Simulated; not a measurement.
# Mg16O16, PBE +U: a self-consistent calculation at fixed positions

Program: an electronic-structure code (development build), plane waves with its own PAW datasets. The cell is a crystal's, with a point defect. It was generated, and needn't be a real material.

## Input

Lengths are in Å, energies in eV and positions fractional. Keys for the starting density, mixing and convergence are left out.

```yaml
crystal:
  lattice:
    - [-4.20086712, 4.20086712, 4.20086712]
    - [4.20086712, -4.20086712, 4.20086712]
    - [4.20086712, 4.20086712, -4.20086712]
  atoms:
    - { symbol: Mg, position: [0.989261987, 0.989261987, 0.0] }
    - { symbol: Mg, position: [0.989261987, 0.25, 0.739261987] }
    - { symbol: Mg, position: [0.0, 0.5, 0.5] }
    - { symbol: Mg, position: [0.0, 0.75, 0.25] }
    - { symbol: Mg, position: [0.25, 0.989261987, 0.739261987] }
    - { symbol: Mg, position: [0.25, 0.25, 0.5] }
    - { symbol: Mg, position: [0.25, 0.510738013, 0.260738013] }
    - { symbol: Mg, position: [0.25, 0.75, 0.0] }
    - { symbol: Mg, position: [0.5, 0.0, 0.5] }
    - { symbol: Mg, position: [0.510738013, 0.25, 0.260738013] }
    - { symbol: Mg, position: [0.510738013, 0.510738013, 0.0] }
    - { symbol: Mg, position: [0.5, 0.75, 0.75] }
    - { symbol: Mg, position: [0.75, 0.0, 0.25] }
    - { symbol: Mg, position: [0.75, 0.25, 0.0] }
    - { symbol: Mg, position: [0.75, 0.5, 0.75] }
    - { symbol: Mg, position: [0.75, 0.75, 0.5] }
    - { symbol: O, position: [0.5, 0.5, 0.5] }
    - { symbol: O, position: [0.5, 0.75, 0.25] }
    - { symbol: O, position: [0.5, 0.0, 0.0] }
    - { symbol: O, position: [0.5, 0.25, 0.75] }
    - { symbol: O, position: [0.75, 0.5, 0.25] }
    - { symbol: O, position: [0.75, 0.75, 0.0] }
    - { symbol: O, position: [0.75, 0.0, 0.75] }
    - { symbol: O, position: [0.75, 0.25, 0.5] }
    - { symbol: O, position: [0.0, 0.5, 0.0] }
    - { symbol: O, position: [0.0, 0.75, 0.75] }
    - { symbol: O, position: [0.0, 0.0, 0.5] }
    - { symbol: O, position: [0.0, 0.25, 0.25] }
    - { symbol: O, position: [0.25, 0.5, 0.75] }
    - { symbol: O, position: [0.25, 0.75, 0.5] }
    - { symbol: O, position: [0.25, 0.0, 0.25] }
    - { symbol: O, position: [0.25, 0.25, 0.0], spin: 1.0 }
kpoints:
  mp_grid: { grid: [3, 3, 3], shift: [0.0, 0.0, 0.0] }
magnetization:
  spin_polarized: true
scf:
  occupations: { method: fermi_dirac }
hamiltonian:
  pseudopotentials: { kind: paw }
  xc: pbe
  hubbard:
    projectors: all-electron-ortho-atomic
    sites: [{ species: O, l: p, u_eff: 8.09 }]
basis:
  ecutwfc: 420
total_charge: 1
```

## Result

- Free energy: -39887.2917 eV per cell, -1246.4779 eV per atom (its zero depends on the PAW datasets)
- Energy extrapolated to zero smearing: -39887.2917 eV per cell
- Valence electrons: 255
- k-points at the start of the run: 14 (the crystal's symmetry wasn't imposed)
- Spin: collinear

Electrons near each atom are the smooth valence density's integral over a sphere (radii in Å: Mg 1.40, O 0.95). The spheres may overlap, only waves up to 11 Å⁻¹ are summed, and the values aren't ionic charges. The spin moments are the program's own, from other spheres that don't overlap.

| Atom | Electrons | Spin moment, μB |
|---|---|---|
| Mg 1 | 9.71 | 0.00 |
| Mg 2 | 9.71 | 0.00 |
| Mg 3 | 9.69 | 0.00 |
| Mg 4 | 9.69 | 0.00 |
| Mg 5 | 9.67 | 0.00 |
| Mg 6 | 9.69 | 0.00 |
| Mg 7 | 9.67 | 0.00 |
| Mg 8 | 9.69 | 0.00 |
| Mg 9 | 9.69 | 0.00 |
| Mg 10 | 9.71 | 0.00 |
| Mg 11 | 9.71 | 0.00 |
| Mg 12 | 9.69 | 0.00 |
| Mg 13 | 9.68 | 0.00 |
| Mg 14 | 9.69 | 0.00 |
| Mg 15 | 9.68 | 0.00 |
| Mg 16 | 9.69 | 0.00 |
| O 17 | 5.88 | 0.01 |
| O 18 | 5.88 | 0.01 |
| O 19 | 5.88 | 0.01 |
| O 20 | 5.88 | 0.01 |
| O 21 | 5.88 | 0.00 |
| O 22 | 5.91 | 0.00 |
| O 23 | 5.88 | 0.00 |
| O 24 | 5.91 | 0.00 |
| O 25 | 5.88 | 0.01 |
| O 26 | 5.88 | 0.01 |
| O 27 | 5.88 | 0.01 |
| O 28 | 5.88 | 0.01 |
| O 29 | 5.88 | 0.00 |
| O 30 | 5.91 | 0.00 |
| O 31 | 5.88 | 0.00 |
| O 32 | 5.54 | 0.81 |

Long-wave Fourier components of the smooth valence density, as its integral over the cell times exp(-iG·r), in electrons:

| h k l | d, Å | Re | Im |
|---|---|---|---|
| 0 0 1 | 5.941 | -2.68 | 0.00 |
| 0 1 0 | 5.941 | 0.00 | 2.68 |
| 0 1 -1 | 5.941 | 0.00 | 2.71 |
| 1 0 0 | 5.941 | 0.00 | 2.71 |
| 1 0 -1 | 5.941 | 0.00 | 2.68 |
| 1 -1 0 | 5.941 | -2.68 | 0.00 |
| 1 1 -1 | 4.201 | 0.33 | 0.00 |
| 1 -1 1 | 4.201 | -0.33 | 0.00 |
| 1 -1 -1 | 4.201 | -0.13 | 0.00 |
| 0 1 1 | 3.430 | 0.00 | 2.17 |
| 0 1 -2 | 3.430 | 0.00 | 2.28 |
| 0 2 -1 | 3.430 | 2.28 | 0.00 |
| 1 0 1 | 3.430 | 0.00 | 2.28 |
| 1 0 -2 | 3.430 | 0.00 | 2.17 |

This state isn't known to be the ground state.
